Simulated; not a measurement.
# Bi2Te2Co2, a composed functional: a self-consistent calculation at fixed positions

Program: an electronic-structure code (development build), plane waves with its own PAW datasets. The cell is a known structure type with other elements put in, at an estimated volume. It was generated, and needn't be a real material.

## Input

Lengths are in Å, energies in eV and positions fractional. Keys for the starting density, mixing and convergence are left out.

```yaml
crystal:
  lattice:
    - [5.691231, 0.0, 0.0]
    - [0.0, 5.483693, 0.0]
    - [0.0, 0.0, 9.59885]
  atoms:
    - { symbol: Bi, position: [0.0, 0.0, 0.5498] }
    - { symbol: Bi, position: [0.5, 0.5, 0.4502] }
    - { symbol: Te, position: [0.0, 0.0, 0.0127] }
    - { symbol: Te, position: [0.5, 0.5, 0.9873] }
    - { symbol: Co, position: [0.0, 0.5, 0.2725] }
    - { symbol: Co, position: [0.5, 0.0, 0.7275] }
kpoints:
  mp_grid: { grid: [3, 4, 2], shift: [0.0, 0.5, 0.5] }
magnetization:
  spin_polarized: false
scf:
  occupations: { method: fermi_dirac, width: 0.1036 }
  lower_state_search: "off"
hamiltonian:
  pseudopotentials: { kind: paw }
  xc: { exchange: r2scan, correlation: pbe }
basis:
  ecutwfc: 500
```

## Result

- Free energy: -49055.2693 eV per cell, -8175.8782 eV per atom (its zero depends on the PAW datasets)
- Energy extrapolated to zero smearing: -49055.0418 eV per cell
- Valence electrons: 96
- k-points at the start of the run: 4
- Spin: not polarised

Electrons near each atom are the smooth valence density's integral over a sphere (radii in Å: Bi 1.40, Te 1.40, Co 1.39). The spheres may overlap, only waves up to 11 Å⁻¹ are summed, and the values aren't ionic charges.

| Atom | Electrons |
|---|---|
| Bi 1 | 12.54 |
| Bi 2 | 12.54 |
| Te 3 | 13.77 |
| Te 4 | 13.77 |
| Co 5 | 15.67 |
| Co 6 | 15.67 |

Long-wave Fourier components of the smooth valence density, as its integral over the cell times exp(-iG·r), in electrons:

| h k l | d, Å | Re | Im |
|---|---|---|---|
| 0 0 1 | 9.599 | -1.01 | 0.00 |
| 1 0 1 | 4.895 | 0.00 | -24.5 |
| 1 0 -1 | 4.895 | 0.00 | 24.5 |
| 0 0 2 | 4.799 | 14.7 | 0.00 |
| 0 1 1 | 4.761 | 0.00 | 34.1 |
| 0 1 -1 | 4.761 | 0.00 | -34.1 |
| 1 1 0 | 3.949 | 14.7 | 0.00 |
| 1 -1 0 | 3.949 | 14.7 | 0.00 |
| 1 0 2 | 3.669 | 0.00 | -6.60 |
| 1 0 -2 | 3.669 | 0.00 | 6.60 |
| 1 1 1 | 3.652 | 7.66 | 0.00 |
| 1 1 -1 | 3.652 | 7.66 | 0.00 |
| 1 -1 1 | 3.652 | 7.66 | 0.00 |
| 1 -1 -1 | 3.652 | 7.66 | 0.00 |

This state isn't known to be the ground state.
